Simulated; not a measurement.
# Ga6Pd10, r2SCAN: a self-consistent calculation at fixed positions

Program: an electronic-structure code (development build), plane waves with its own PAW datasets. The cell is a slab in vacuum. It was generated, and needn't be a real material.

## Input

Lengths are in Å, energies in eV and positions fractional. Keys for the starting density, mixing and convergence are left out.

```yaml
crystal:
  lattice:
    - [4.084208, 0.0, 0.0]
    - [-0.04285, -12.1261, 0.0]
    - [0.0, 0.0, 21.18187156]
  atoms:
    - { symbol: Ga, position: [0.528096, 0.504954, 0.50187831] }
    - { symbol: Ga, position: [0.519733, 0.760582, 0.5435632] }
    - { symbol: Ga, position: [0.506245, 0.17606, 0.45455024] }
    - { symbol: Ga, position: [0.531774, 0.088252, 0.59005551] }
    - { symbol: Pd, position: [0.99424, 0.522711, 0.40646597] }
    - { symbol: Pd, position: [0.006604, 0.021595, 0.4056854] }
    - { symbol: Ga, position: [0.025733, 0.122546, 0.51772697] }
    - { symbol: Ga, position: [0.065777, 0.626543, 0.52207351] }
    - { symbol: Pd, position: [0.55159, 0.312938, 0.56529803] }
    - { symbol: Pd, position: [0.506876, 0.927401, 0.47678825] }
    - { symbol: Pd, position: [0.513296, 0.367001, 0.40128654] }
    - { symbol: Pd, position: [0.517137, 0.677688, 0.40213592] }
    - { symbol: Pd, position: [0.018321, 0.32692, 0.48619308] }
    - { symbol: Pd, position: [0.030832, 0.929159, 0.55613189] }
    - { symbol: Pd, position: [0.043039, 0.472312, 0.59871346] }
    - { symbol: Pd, position: [0.00122, 0.78392, 0.44688503] }
kpoints:
  mp_grid: { grid: [5, 2, 1], shift: [0.0, 0.0, 0.0] }
magnetization:
  spin_polarized: false
scf:
  occupations: { method: gaussian, width: 0.1327 }
  lower_state_search: "off"
hamiltonian:
  pseudopotentials: { kind: paw }
  xc: r2scan
efield:
  axis: 3
  dipole_correction: true
basis:
  ecutwfc: 500
```

## Result

- Free energy: -92593.4571 eV per cell, -5787.0911 eV per atom (its zero depends on the PAW datasets)
- Energy extrapolated to zero smearing: -92593.4122 eV per cell
- Valence electrons: 258
- k-points at the start of the run: 6
- Spin: not polarised

Electrons near each atom are the smooth valence density's integral over a sphere (radii in Å: Ga 1.40, Pd 1.40). The spheres may overlap, only waves up to 11 Å⁻¹ are summed, and the values aren't ionic charges.

| Atom | Electrons |
|---|---|
| Ga 1 | 11.97 |
| Ga 2 | 11.94 |
| Ga 3 | 11.99 |
| Ga 4 | 11.83 |
| Pd 5 | 17.16 |
| Pd 6 | 17.09 |
| Ga 7 | 12.27 |
| Ga 8 | 12.22 |
| Pd 9 | 17.23 |
| Pd 10 | 17.35 |
| Pd 11 | 17.20 |
| Pd 12 | 17.15 |
| Pd 13 | 17.33 |
| Pd 14 | 17.25 |
| Pd 15 | 17.12 |
| Pd 16 | 17.32 |

Long-wave Fourier components of the smooth valence density, as the integral over the cell of the density times exp(-iG·r), in electrons:

| h k l | d, Å | Re | Im |
|---|---|---|---|
| 0 0 1 | 21.182 | -233 | -16.7 |
| 0 1 0 | 12.126 | -11.5 | -4.18 |
| 0 0 2 | 10.591 | 166 | 25.6 |
| 0 1 1 | 10.524 | 16.5 | 8.30 |
| 0 1 -1 | 10.524 | -1.88 | -1.96 |
| 0 1 2 | 7.977 | -11.9 | -8.60 |
| 0 1 -2 | 7.977 | 17.7 | 7.29 |
| 0 0 3 | 7.061 | -81.9 | -22.8 |
| 0 1 3 | 6.102 | 1.29 | 5.12 |
| 0 1 -3 | 6.102 | -28.3 | -9.23 |
| 0 2 0 | 6.063 | 17.7 | 14.2 |
| 0 2 1 | 5.829 | -17.0 | -10.6 |
| 0 2 -1 | 5.829 | -8.40 | -16.8 |
| 0 0 4 | 5.295 | 7.88 | 10.0 |

This state isn't known to be the ground state.
